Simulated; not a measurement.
# Ba3InBr2O5, PBE: a self-consistent calculation at fixed positions

Program: an electronic-structure code (development build), plane waves with its own PAW datasets. The cell is a crystal's, with a point defect. It was generated, and needn't be a real material.

## Input

Lengths are in Å, energies in eV and positions fractional. Keys for the starting density, mixing and convergence are left out.

```yaml
crystal:
  lattice:
    - [0.009377, 4.273828, -0.001179]
    - [4.215302, 0.009377, 0.007187]
    - [2.090503, 2.145183, -12.834011]
  atoms:
    - { symbol: Ba, position: [0.512333, 0.463045, 0.001145] }
    - { symbol: Ba, position: [0.333948, 0.362296, 0.331] }
    - { symbol: Ba, position: [0.685743, 0.682755, 0.681475] }
    - { symbol: In, position: [0.912066, 0.918155, 0.153934] }
    - { symbol: Br, position: [0.16679, 0.152147, 0.588794] }
    - { symbol: Br, position: [0.806256, 0.796737, 0.396114] }
    - { symbol: O, position: [0.56425, 0.047946, 0.837361] }
    - { symbol: O, position: [0.083589, 0.63248, 0.846058] }
    - { symbol: O, position: [0.415626, 0.968413, 0.168798] }
    - { symbol: O, position: [0.903211, 0.441127, 0.167863] }
    - { symbol: O, position: [0.061711, 0.027745, 0.968684] }
kpoints:
  mp_grid: { grid: [4, 4, 2], shift: [0.0, 0.0, 0.5] }
magnetization:
  spin_polarized: false
scf:
  occupations: { method: fermi_dirac }
  lower_state_search: "off"
hamiltonian:
  pseudopotentials: { kind: paw }
  xc: pbe
basis:
  ecutwfc: 420
```

## Result

- Free energy: -31853.4341 eV per cell, -2895.7667 eV per atom (its zero depends on the PAW datasets)
- Energy extrapolated to zero smearing: -31853.2850 eV per cell
- Valence electrons: 87
- k-points at the start of the run: 16
- Spin: not polarised

Electrons near each atom are the smooth valence density's integral over a sphere (radii in Å: Ba 1.40, In 1.40, Br 1.40, O 0.95). The spheres may overlap, only waves up to 11 Å⁻¹ are summed, and the values aren't ionic charges.

| Atom | Electrons |
|---|---|
| Ba 1 | 7.34 |
| Ba 2 | 7.40 |
| Ba 3 | 7.38 |
| In 4 | 11.65 |
| Br 5 | 6.20 |
| Br 6 | 6.21 |
| O 7 | 5.29 |
| O 8 | 5.26 |
| O 9 | 5.62 |
| O 10 | 5.65 |
| O 11 | 5.35 |

Long-wave Fourier components of the smooth valence density, as its integral over the cell times exp(-iG·r), in electrons:

| h k l | d, Å | Re | Im |
|---|---|---|---|
| 0 0 1 | 12.837 | 15.3 | -9.73 |
| 0 0 2 | 6.418 | -6.56 | -6.64 |
| 0 0 3 | 4.279 | -7.25 | 1.61 |
| 1 0 1 | 4.216 | 3.85 | -3.80 |
| 1 0 0 | 4.215 | 5.72 | 3.76 |
| 0 1 0 | 4.162 | 7.85 | 5.24 |
| 0 1 1 | 4.157 | 2.24 | -1.77 |
| 1 0 2 | 3.824 | 7.43 | -10.7 |
| 1 0 -1 | 3.823 | 1.79 | 5.90 |
| 0 1 -1 | 3.787 | 6.52 | 3.77 |
| 0 1 2 | 3.776 | 1.55 | -11.5 |
| 1 0 3 | 3.286 | 0.00 | -1.74 |
| 1 0 -2 | 3.284 | -4.09 | 1.48 |
| 0 1 -2 | 3.264 | -0.79 | 1.19 |

This state isn't known to be the ground state.
